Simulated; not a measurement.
# TbGe2Mn2, a composed functional: a self-consistent calculation at fixed positions

Program: an electronic-structure code (development build), plane waves with its own PAW datasets. The cell is a known structure type with other elements put in, at an estimated volume. It was generated, and needn't be a real material.

## Input

Lengths are in Å, energies in eV and positions fractional. Keys for the starting density, mixing and convergence are left out.

```yaml
crystal:
  lattice:
    - [0.0, 4.06688617, 0.0]
    - [4.06688617, 0.0, 0.0]
    - [2.03344259, 2.03344259, -5.05858007]
  atoms:
    - { symbol: Tb, position: [0.0, 0.0, 0.0] }
    - { symbol: Ge, position: [0.378, 0.378, 0.244] }
    - { symbol: Ge, position: [0.622, 0.622, 0.756] }
    - { symbol: Mn, position: [0.75, 0.25, 0.5] }
    - { symbol: Mn, position: [0.25, 0.75, 0.5] }
kpoints:
  mp_grid: { grid: [5, 5, 4], shift: [0.0, 0.0, 0.5] }
magnetization:
  spin_polarized: false
scf:
  occupations: { method: fermi_dirac }
  lower_state_search: standard
hamiltonian:
  pseudopotentials: { kind: paw }
  xc: { exchange: r2scan, correlation: pbe }
basis:
  ecutwfc: 500
```

## Result

- Free energy: -26362.3616 eV per cell, -5272.4723 eV per atom (its zero depends on the PAW datasets)
- Energy extrapolated to zero smearing: -26362.2284 eV per cell
- Valence electrons: 77
- k-points at the start of the run: 30
- Spin: not polarised

Electrons near each atom are the smooth valence density's integral over a sphere (radii in Å: Tb 1.40, Ge 1.40, Mn 1.40). The spheres may overlap, only waves up to 11 Å⁻¹ are summed, and the values aren't ionic charges.

| Atom | Electrons |
|---|---|
| Tb 1 | 16.81 |
| Ge 2 | 13.48 |
| Ge 3 | 13.48 |
| Mn 4 | 14.74 |
| Mn 5 | 14.74 |

Long-wave Fourier components of the smooth valence density, as its integral over the cell times exp(-iG·r), in electrons:

| h k l | d, Å | Re | Im |
|---|---|---|---|
| 0 0 1 | 5.059 | -9.84 | 0.00 |
| 1 0 0 | 3.773 | -2.23 | 0.00 |
| 0 1 0 | 3.773 | -2.23 | 0.00 |
| 0 1 1 | 3.773 | -2.23 | 0.00 |
| 1 0 1 | 3.773 | -2.23 | 0.00 |
| 1 1 1 | 2.876 | 9.84 | 0.00 |
| 1 -1 0 | 2.876 | 9.83 | 0.00 |
| 0 1 2 | 2.596 | 22.0 | 0.00 |
| 0 1 -1 | 2.596 | 22.0 | 0.00 |
| 1 0 2 | 2.596 | 22.0 | 0.00 |
| 1 0 -1 | 2.596 | 22.0 | 0.00 |
| 0 0 2 | 2.529 | 10.9 | 0.00 |
| 1 1 0 | 2.500 | 28.8 | 0.00 |
| 1 1 2 | 2.500 | 28.8 | 0.00 |

This state isn't known to be the ground state.
